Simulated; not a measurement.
# LuPt, PBE: a self-consistent calculation at fixed positions

Program: an electronic-structure code (development build), plane waves with its own PAW datasets. The cell is a known structure type with other elements put in, then strained and with its atoms displaced. It was generated, and needn't be a real material.

## Input

Lengths are in Å, energies in eV and positions fractional. Keys for the starting density, mixing and convergence are left out.

```yaml
crystal:
  lattice:
    - [3.453183, 0.09266, -0.027725]
    - [0.09266, 3.485508, 0.086399]
    - [-0.027725, 0.086399, 3.454396]
  atoms:
    - { symbol: Lu, position: [0.98854, 0.97811, 0.984575] }
    - { symbol: Pt, position: [0.506937, 0.508481, 0.493725] }
kpoints:
  mp_grid: { grid: [5, 5, 5], shift: [0.0, 0.5, 0.0] }
magnetization:
  spin_polarized: false
scf:
  occupations: { method: fermi_dirac }
  lower_state_search: "off"
hamiltonian:
  pseudopotentials: { kind: paw }
  xc: pbe
basis:
  ecutwfc: 420
```

## Result

- Free energy: -27257.8032 eV per cell, -13628.9016 eV per atom (its zero depends on the PAW datasets)
- Energy extrapolated to zero smearing: -27257.7795 eV per cell
- Valence electrons: 43
- k-points at the start of the run: 63
- Spin: not polarised

Electrons near each atom are the smooth valence density's integral over a sphere (radii in Å: Lu 1.40, Pt 1.40). The spheres may overlap, only waves up to 11 Å⁻¹ are summed, and the values aren't ionic charges.

| Atom | Electrons |
|---|---|
| Lu 1 | 22.90 |
| Pt 2 | 16.97 |

Long-wave Fourier components of the smooth valence density, as its integral over the cell times exp(-iG·r), in electrons:

| h k l | d, Å | Re | Im |
|---|---|---|---|
| 0 1 0 | 3.478 | 6.11 | 3.23 |
| 0 0 1 | 3.451 | 6.16 | 1.31 |
| 1 0 0 | 3.449 | 6.20 | 1.88 |
| 1 1 0 | 2.518 | 23.9 | 2.31 |
| 0 1 1 | 2.514 | 23.8 | 3.42 |
| 1 0 -1 | 2.462 | 23.7 | -1.10 |
| 1 0 1 | 2.418 | 23.1 | 2.46 |
| 0 1 -1 | 2.390 | 23.0 | -0.18 |
| 1 -1 0 | 2.386 | 23.0 | -0.88 |
| 1 1 1 | 2.057 | 5.76 | 4.28 |
| 1 1 -1 | 2.012 | 6.29 | 2.28 |
| 1 -1 -1 | 2.007 | 6.15 | -1.85 |
| 1 -1 1 | 1.921 | 6.22 | 0.09 |
| 0 2 0 | 1.739 | 15.1 | 2.37 |

This state isn't known to be the ground state.
